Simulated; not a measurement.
# Mn6Ni2, PBE +U: a self-consistent calculation at fixed positions

Program: an electronic-structure code (development build), plane waves with its own PAW datasets. The cell is a known structure type with other elements put in, at an estimated volume. It was generated, and needn't be a real material.

## Input

Lengths are in Å, energies in eV and positions fractional. Keys for the starting density, mixing and convergence are left out.

```yaml
crystal:
  lattice:
    - [3.70225546, 3.70225546, 0.0]
    - [3.70225546, -3.70225546, 0.0]
    - [0.0, 0.0, 3.70225546]
  atoms:
    - { symbol: Mn, position: [0.25, 0.75, 0.5], spin: 4.5 }
    - { symbol: Mn, position: [0.75, 0.25, 0.5], spin: -4.5 }
    - { symbol: Mn, position: [0.25, 0.25, 0.5], spin: 4.5 }
    - { symbol: Mn, position: [0.75, 0.75, 0.5], spin: -4.5 }
    - { symbol: Mn, position: [0.0, 0.5, 0.0], spin: 4.5 }
    - { symbol: Mn, position: [0.5, 0.0, 0.0], spin: -4.5 }
    - { symbol: Ni, position: [0.0, 0.0, 0.0], spin: 2.0 }
    - { symbol: Ni, position: [0.5, 0.5, 0.0], spin: -2.0 }
kpoints:
  mp_grid: { grid: [4, 4, 5], shift: [0.5, 0.5, 0.5] }
magnetization:
  spin_polarized: true
  magnetic_field: 199.71
scf:
  occupations: { method: gaussian, width: 0.1177 }
hamiltonian:
  pseudopotentials: { kind: paw }
  xc: pbe
  hubbard:
    projectors: atomic
    sites:
      - { species: Mn, l: d, u: 5.22, j: 0.52 }
      - { species: Ni, l: d, u: 5.85, j: 0.77 }
basis:
  ecutwfc: 420
```

## Result

- Free energy: -35053.8592 eV per cell, -4381.7324 eV per atom (its zero depends on the PAW datasets)
- Energy extrapolated to zero smearing: -35053.8525 eV per cell
- Valence electrons: 126
- k-points at the start of the run: 40 (the crystal's symmetry wasn't imposed)
- Spin: collinear
- Total spin moment of the cell: about 8.5 μB

Electrons near each atom are the smooth valence density's integral over a sphere (radii in Å: Mn 1.40, Ni 1.38). The spheres may overlap, only waves up to 11 Å⁻¹ are summed, and the values aren't ionic charges. The spin moments are the program's own, from other spheres that don't overlap.

| Atom | Electrons | Spin moment, μB |
|---|---|---|
| Mn 1 | 14.52 | 3.95 |
| Mn 2 | 14.52 | 3.95 |
| Mn 3 | 14.52 | 3.95 |
| Mn 4 | 14.52 | 3.95 |
| Mn 5 | 14.64 | -3.30 |
| Mn 6 | 14.47 | -4.26 |
| Ni 7 | 18.06 | 0.11 |
| Ni 8 | 18.06 | 0.11 |

Long-wave Fourier components of the smooth valence density, as its integral over the cell times exp(-iG·r), in electrons:

| h k l | d, Å | Re | Im |
|---|---|---|---|
| 0 1 0 | 5.236 | -0.10 | 0.00 |
| 1 0 0 | 5.236 | 0.10 | 0.00 |
| 0 0 1 | 3.702 | 6.83 | 0.00 |
| 1 1 0 | 3.702 | 6.84 | 0.00 |
| 1 -1 0 | 3.702 | 6.84 | 0.00 |
| 0 1 1 | 3.023 | -0.17 | 0.00 |
| 0 1 -1 | 3.023 | -0.17 | 0.00 |
| 1 0 1 | 3.023 | 0.17 | 0.00 |
| 1 0 -1 | 3.023 | 0.17 | 0.00 |
| 0 2 0 | 2.618 | 6.64 | 0.00 |
| 1 1 1 | 2.618 | 6.58 | 0.00 |
| 1 1 -1 | 2.618 | 6.58 | 0.00 |
| 1 -1 1 | 2.618 | 6.58 | 0.00 |
| 1 -1 -1 | 2.618 | 6.58 | 0.00 |

A later search on this cell and these settings reached a state 6.3 meV per atom lower, so the state above isn't the ground state.
